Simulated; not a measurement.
# PrGa4Mo2, PBE +U: a self-consistent calculation at fixed positions

Program: an electronic-structure code (development build), plane waves with its own PAW datasets. The cell is a known structure type with other elements put in, then strained and with its atoms displaced. It was generated, and needn't be a real material.

## Input

Lengths are in Å, energies in eV and positions fractional. Keys for the starting density, mixing and convergence are left out.

```yaml
crystal:
  lattice:
    - [-3.532267, 3.486174, 2.923297]
    - [3.376379, -3.416036, 2.646658]
    - [3.532272, 3.416041, -2.837453]
  atoms:
    - { symbol: Pr, position: [0.014387, 0.007646, 0.012576], spin: 2.0 }
    - { symbol: Ga, position: [0.266929, 0.303945, 0.64356] }
    - { symbol: Ga, position: [0.353468, 0.740769, 0.02414] }
    - { symbol: Ga, position: [0.720452, 0.731943, 0.440321] }
    - { symbol: Ga, position: [0.613746, 0.282436, 0.906109] }
    - { symbol: Mo, position: [0.712202, 0.201561, 0.467086], spin: -2.0 }
    - { symbol: Mo, position: [0.265835, 0.766972, 0.528361], spin: 2.0 }
kpoints:
  mp_grid: { grid: [4, 4, 4], shift: [0.0, 0.5, 0.5] }
magnetization:
  spin_polarized: true
scf:
  occupations: { method: fermi_dirac, width: 0.0912 }
hamiltonian:
  pseudopotentials: { kind: paw }
  xc: pbe
  hubbard:
    projectors: all-electron-ortho-atomic
    sites:
      - { species: Mo, l: d, u: 4.45, j: 0.68 }
      - { species: Pr, l: f, u: 6.27, j: 0.83 }
basis:
  ecutwfc: 420
```

## Result

- Free energy: -31969.8292 eV per cell, -4567.1185 eV per atom (its zero depends on the PAW datasets)
- Energy extrapolated to zero smearing: -31969.7987 eV per cell
- Valence electrons: 93
- k-points at the start of the run: 32
- Spin: collinear
- Total spin moment of the cell: about 3.4 μB

Electrons near each atom are the smooth valence density's integral over a sphere (radii in Å: Pr 1.40, Ga 1.40, Mo 1.40). The spheres may overlap, only waves up to 11 Å⁻¹ are summed, and the values aren't ionic charges. The spin moments are the program's own, from other spheres that don't overlap.

| Atom | Electrons | Spin moment, μB |
|---|---|---|
| Pr 1 | 10.39 | 1.98 |
| Ga 2 | 12.40 | -0.01 |
| Ga 3 | 12.26 | -0.01 |
| Ga 4 | 12.17 | -0.01 |
| Ga 5 | 12.39 | -0.01 |
| Mo 6 | 12.69 | 0.13 |
| Mo 7 | 12.61 | 0.81 |

Long-wave Fourier components of the smooth valence density, as its integral over the cell times exp(-iG·r), in electrons:

| h k l | d, Å | Re | Im |
|---|---|---|---|
| 0 0 1 | 4.882 | -9.58 | 8.15 |
| 1 -1 0 | 4.877 | -4.92 | 1.16 |
| 1 0 -1 | 4.453 | -9.72 | -2.21 |
| 1 0 0 | 4.385 | -12.9 | -2.65 |
| 0 1 -1 | 4.279 | -10.3 | 1.92 |
| 0 1 0 | 4.218 | 4.87 | 0.73 |
| 1 -1 -1 | 3.450 | -6.70 | -5.78 |
| 1 -1 1 | 3.450 | 1.96 | -1.60 |
| 1 1 -1 | 2.781 | 24.2 | -2.47 |
| 2 -1 -1 | 2.770 | 13.8 | -3.40 |
| 2 -1 0 | 2.753 | 22.1 | 3.98 |
| 1 0 -2 | 2.745 | 20.8 | 8.91 |
| 0 1 -2 | 2.702 | 4.28 | 12.7 |
| 1 0 1 | 2.697 | 6.59 | -7.96 |

A later search on this cell and these settings reached a lower state, so the state above isn't the ground state. An open f shell has many self-consistent states, and a run often ends in a higher one.
